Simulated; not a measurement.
# Os4Se8, PBE: a self-consistent calculation at fixed positions

Program: an electronic-structure code (development build), plane waves with its own PAW datasets. The cell is a known structure type with other elements put in, then strained and with its atoms displaced. It was generated, and needn't be a real material.

## Input

Lengths are in Å, energies in eV and positions fractional. Keys for the starting density, mixing and convergence are left out.

```yaml
crystal:
  lattice:
    - [5.957658, -0.155036, -0.065964]
    - [-0.155036, 6.073885, -0.014309]
    - [-0.065964, -0.014309, 5.918242]
  atoms:
    - { symbol: Os, position: [0.970516, 0.971464, 0.023619] }
    - { symbol: Os, position: [0.486733, 0.979457, 0.507142] }
    - { symbol: Os, position: [0.514179, 0.446699, 0.023777] }
    - { symbol: Os, position: [0.016023, 0.495695, 0.507164] }
    - { symbol: Se, position: [0.39117, 0.369734, 0.395502] }
    - { symbol: Se, position: [0.070386, 0.620224, 0.915292] }
    - { symbol: Se, position: [0.810378, 0.080742, 0.61033] }
    - { symbol: Se, position: [0.629451, 0.891578, 0.160983] }
    - { symbol: Se, position: [0.628151, 0.586382, 0.623994] }
    - { symbol: Se, position: [0.856623, 0.369407, 0.104475] }
    - { symbol: Se, position: [0.081909, 0.892306, 0.410232] }
    - { symbol: Se, position: [0.373577, 0.131342, 0.902486] }
kpoints:
  mp_grid: { grid: [3, 3, 3], shift: [0.0, 0.5, 0.5] }
magnetization:
  spin_polarized: false
scf:
  occupations: { method: fermi_dirac }
  lower_state_search: "off"
hamiltonian:
  pseudopotentials: { kind: paw }
  xc: pbe
basis:
  ecutwfc: 420
```

## Result

- Free energy: -89286.3797 eV per cell, -7440.5316 eV per atom (its zero depends on the PAW datasets)
- Energy extrapolated to zero smearing: -89286.3656 eV per cell
- Valence electrons: 192
- k-points at the start of the run: 14
- Spin: not polarised

Electrons near each atom are the smooth valence density's integral over a sphere (radii in Å: Os 1.40, Se 1.40). The spheres may overlap, only waves up to 11 Å⁻¹ are summed, and the values aren't ionic charges.

| Atom | Electrons |
|---|---|
| Os 1 | 15.21 |
| Os 2 | 15.47 |
| Os 3 | 15.43 |
| Os 4 | 14.89 |
| Se 5 | 15.42 |
| Se 6 | 15.40 |
| Se 7 | 15.75 |
| Se 8 | 15.56 |
| Se 9 | 15.26 |
| Se 10 | 15.69 |
| Se 11 | 15.41 |
| Se 12 | 15.49 |

Long-wave Fourier components of the smooth valence density, as its integral over the cell times exp(-iG·r), in electrons:

| h k l | d, Å | Re | Im |
|---|---|---|---|
| 0 1 0 | 6.068 | 2.74 | -3.84 |
| 1 0 0 | 5.951 | -1.46 | 13.9 |
| 0 0 1 | 5.917 | -1.86 | -5.38 |
| 1 -1 0 | 4.362 | 1.86 | -12.2 |
| 0 1 -1 | 4.248 | -4.01 | -2.09 |
| 1 0 -1 | 4.244 | 4.94 | 1.84 |
| 0 1 1 | 4.224 | -4.59 | -9.00 |
| 1 0 1 | 4.150 | 5.40 | 2.30 |
| 1 1 0 | 4.143 | -2.86 | 17.3 |
| 1 -1 -1 | 3.532 | -3.31 | -5.91 |
| 1 -1 1 | 3.491 | 6.75 | -13.4 |
| 1 1 -1 | 3.425 | 1.62 | 3.48 |
| 1 1 1 | 3.363 | 3.15 | -2.56 |
| 0 2 0 | 3.034 | 47.7 | 14.2 |

This state isn't known to be the ground state.
